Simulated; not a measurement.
# Hg6F6, r2SCAN: a self-consistent calculation at fixed positions

Program: an electronic-structure code (development build), plane waves with its own PAW datasets. The cell is a slab in vacuum. It was generated, and needn't be a real material.

## Input

Lengths are in Å, energies in eV and positions fractional. Keys for the starting density, mixing and convergence are left out.

```yaml
crystal:
  lattice:
    - [3.687887, 0.0, 0.0]
    - [0.013302, 5.841562, 0.0]
    - [0.0, 0.0, 26.30088436]
  atoms:
    - { symbol: Hg, position: [0.001039, 0.186492, 0.44171942] }
    - { symbol: Hg, position: [0.005639, 0.794742, 0.40257078] }
    - { symbol: Hg, position: [0.973169, 0.813084, 0.64429794] }
    - { symbol: Hg, position: [0.0109, 0.188149, 0.60390706] }
    - { symbol: Hg, position: [0.504223, 0.456545, 0.32345267] }
    - { symbol: Hg, position: [0.466916, 0.561268, 0.52136778] }
    - { symbol: F, position: [0.875277, 0.52925, 0.67681695] }
    - { symbol: F, position: [0.888403, 0.498266, 0.57660567] }
    - { symbol: F, position: [0.866641, 0.521037, 0.47743491] }
    - { symbol: F, position: [0.85019, 0.497961, 0.37635785] }
    - { symbol: F, position: [0.392371, 0.726574, 0.32318305] }
    - { symbol: F, position: [0.441386, 0.278195, 0.52733634] }
kpoints:
  mp_grid: { grid: [5, 3, 1], shift: [0.5, 0.0, 0.0] }
magnetization:
  spin_polarized: false
scf:
  occupations: { method: fermi_dirac, width: 0.0321 }
  lower_state_search: "off"
hamiltonian:
  pseudopotentials: { kind: paw }
  xc: r2scan
efield:
  axis: 3
  dipole_correction: true
basis:
  ecutwfc: 500
```

## Result

- Free energy: -87809.0821 eV per cell, -7317.4235 eV per atom (its zero depends on the PAW datasets)
- Energy extrapolated to zero smearing: -87809.0718 eV per cell
- Valence electrons: 162
- k-points at the start of the run: 8
- Spin: not polarised

Electrons near each atom are the smooth valence density's integral over a sphere (radii in Å: Hg 1.40, F 0.96). The spheres may overlap, only waves up to 11 Å⁻¹ are summed, and the values aren't ionic charges.

| Atom | Electrons |
|---|---|
| Hg 1 | 18.57 |
| Hg 2 | 18.74 |
| Hg 3 | 18.83 |
| Hg 4 | 18.71 |
| Hg 5 | 19.83 |
| Hg 6 | 19.78 |
| F 7 | 6.75 |
| F 8 | 6.79 |
| F 9 | 6.83 |
| F 10 | 6.89 |
| F 11 | 7.09 |
| F 12 | 7.05 |

Long-wave Fourier components of the smooth valence density, as its integral over the cell times exp(-iG·r), in electrons:

| h k l | d, Å | Re | Im |
|---|---|---|---|
| 0 0 1 | 26.301 | -122 | -7.40 |
| 0 0 2 | 13.150 | 37.2 | 4.84 |
| 0 0 3 | 8.767 | 26.8 | 3.45 |
| 0 0 4 | 6.575 | -34.1 | -4.57 |
| 0 1 0 | 5.842 | -36.0 | 4.34 |
| 0 1 1 | 5.703 | 26.8 | 16.0 |
| 0 1 -1 | 5.703 | 23.0 | -11.9 |
| 0 1 2 | 5.339 | -11.1 | -25.4 |
| 0 1 -2 | 5.339 | 0.84 | -4.04 |
| 0 0 5 | 5.260 | 5.73 | -5.08 |
| 0 1 3 | 4.861 | 11.4 | 11.7 |
| 0 1 -3 | 4.861 | -9.45 | 30.0 |
| 0 0 6 | 4.383 | 14.6 | 13.5 |
| 0 1 4 | 4.367 | -27.5 | 15.6 |

This state isn't known to be the ground state.
